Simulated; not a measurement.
# KH2, a composed functional: a self-consistent calculation at fixed positions

Program: an electronic-structure code (development build), plane waves with its own PAW datasets. The system is an isolated atom, molecule or cluster in a periodic box.

## Input

Lengths are in Å, energies in eV and positions fractional. Keys for the starting density, mixing and convergence are left out.

```yaml
crystal:
  lattice:
    - [14.023988, 0.0, 0.0]
    - [0.0, 14.023988, 0.0]
    - [0.0, 0.0, 14.023988]
  atoms:
    - { symbol: K, position: [0.5, 0.5, 0.5] }
    - { symbol: H, position: [0.5, 0.5, 0.66227614] }
    - { symbol: H, position: [0.5, 0.5, 0.33772386] }
kpoints:
  mp_grid: { grid: [1, 1, 1], shift: [0.0, 0.0, 0.0] }
magnetization:
  spin_polarized: true
scf:
  occupations: { method: fermi_dirac }
hamiltonian:
  pseudopotentials: { kind: paw }
  xc: { exchange: { pbe: 0.13, slater: 0.87 }, correlation: vwn5 }
basis:
  ecutwfc: 420
```

## Result

- Free energy: -1532.7361 eV per cell, -510.9120 eV per atom (its zero depends on the PAW datasets)
- Energy extrapolated to zero smearing: -1532.7236 eV per cell
- Valence electrons: 11
- k-points at the start of the run: 1
- Spin: collinear
- Total spin moment of the cell: about -1.0 μB

Electrons near each atom are the smooth valence density's integral over a sphere (radii in Å: K 1.40, H 0.66). The spheres may overlap, only waves up to 11 Å⁻¹ are summed, and the values aren't ionic charges. The spin moments are the program's own, from other spheres that don't overlap.

| Atom | Electrons | Spin moment, μB |
|---|---|---|
| K 1 | 7.84 | -0.03 |
| H 2 | 0.52 | -0.36 |
| H 3 | 0.52 | -0.36 |

Long-wave Fourier components of the smooth valence density, as its integral over the cell times exp(-iG·r), in electrons:

| h k l | d, Å | Re | Im |
|---|---|---|---|
| 0 0 1 | 14.024 | -9.44 | 0.00 |
| 0 1 0 | 14.024 | -10.7 | 0.00 |
| 1 0 0 | 14.024 | -10.7 | 0.00 |
| 0 1 1 | 9.916 | 9.21 | 0.00 |
| 0 1 -1 | 9.916 | 9.21 | 0.00 |
| 1 0 1 | 9.916 | 9.21 | 0.00 |
| 1 0 -1 | 9.916 | 9.21 | 0.00 |
| 1 1 0 | 9.916 | 10.4 | 0.00 |
| 1 -1 0 | 9.916 | 10.4 | 0.00 |
| 1 1 1 | 8.097 | -8.98 | 0.00 |
| 1 1 -1 | 8.097 | -8.98 | 0.00 |
| 1 -1 1 | 8.097 | -8.98 | 0.00 |
| 1 -1 -1 | 8.097 | -8.98 | 0.00 |
| 0 0 2 | 7.012 | 6.41 | 0.00 |

This state isn't known to be the ground state.
